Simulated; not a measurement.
# N2Se2Nb6, r2SCAN: a self-consistent calculation at fixed positions

Program: an electronic-structure code (development build), plane waves with its own PAW datasets. The cell is a known structure type with other elements put in, at an estimated volume. It was generated, and needn't be a real material.

## Input

Lengths are in Å, energies in eV and positions fractional. Keys for the starting density, mixing and convergence are left out.

```yaml
crystal:
  lattice:
    - [0.0, 5.79908, 0.0]
    - [5.79908, 0.0, 0.0]
    - [2.89954, 2.89954, -4.363375]
  atoms:
    - { symbol: "N", position: [0.0, 0.0, 0.0] }
    - { symbol: "N", position: [0.5, 0.5, 0.0] }
    - { symbol: Se, position: [0.75, 0.25, 0.5] }
    - { symbol: Se, position: [0.25, 0.75, 0.5] }
    - { symbol: Nb, position: [0.685, 0.185, 0.0] }
    - { symbol: Nb, position: [0.185, 0.315, 0.0] }
    - { symbol: Nb, position: [0.315, 0.815, 0.0] }
    - { symbol: Nb, position: [0.815, 0.685, 0.0] }
    - { symbol: Nb, position: [0.25, 0.25, 0.5] }
    - { symbol: Nb, position: [0.75, 0.75, 0.5] }
kpoints:
  mp_grid: { grid: [4, 4, 4], shift: [0.0, 0.0, 0.0] }
magnetization:
  spin_polarized: false
scf:
  occupations: { method: methfessel_paxton, width: 0.0119 }
  lower_state_search: "off"
hamiltonian:
  pseudopotentials: { kind: paw }
  xc: r2scan
basis:
  ecutwfc: 500
```

## Result

- Free energy: -39112.9215 eV per cell, -3911.2921 eV per atom (its zero depends on the PAW datasets)
- Energy extrapolated to zero smearing: -39112.9215 eV per cell
- Valence electrons: 120
- k-points at the start of the run: 13
- Spin: not polarised

Electrons near each atom are the smooth valence density's integral over a sphere (radii in Å: N 1.02, Se 1.40, Nb 1.40). The spheres may overlap, only waves up to 11 Å⁻¹ are summed, and the values aren't ionic charges.

| Atom | Electrons |
|---|---|
| N 1 | 5.21 |
| N 2 | 5.21 |
| Se 3 | 15.35 |
| Se 4 | 15.35 |
| Nb 5 | 11.70 |
| Nb 6 | 11.70 |
| Nb 7 | 11.70 |
| Nb 8 | 11.70 |
| Nb 9 | 11.51 |
| Nb 10 | 11.51 |

Long-wave Fourier components of the smooth valence density, as its integral over the cell times exp(-iG·r), in electrons:

| h k l | d, Å | Re | Im |
|---|---|---|---|
| 0 0 1 | 4.363 | 0.90 | 0.00 |
| 1 1 1 | 4.101 | -5.18 | 0.00 |
| 1 -1 0 | 4.101 | -5.18 | 0.00 |
| 1 1 0 | 2.988 | 10.5 | 0.00 |
| 1 1 2 | 2.988 | 10.5 | 0.00 |
| 1 -1 1 | 2.988 | 10.5 | 0.00 |
| 1 -1 -1 | 2.988 | 10.5 | 0.00 |
| 0 2 1 | 2.900 | 23.1 | 0.00 |
| 2 0 1 | 2.900 | 23.1 | 0.00 |
| 1 2 1 | 2.486 | 14.3 | 0.00 |
| 1 2 2 | 2.486 | 14.3 | 0.00 |
| 1 -2 0 | 2.486 | -14.3 | 0.00 |
| 1 -2 -1 | 2.486 | -14.3 | 0.00 |
| 2 1 1 | 2.486 | -14.3 | 0.00 |

This state isn't known to be the ground state.
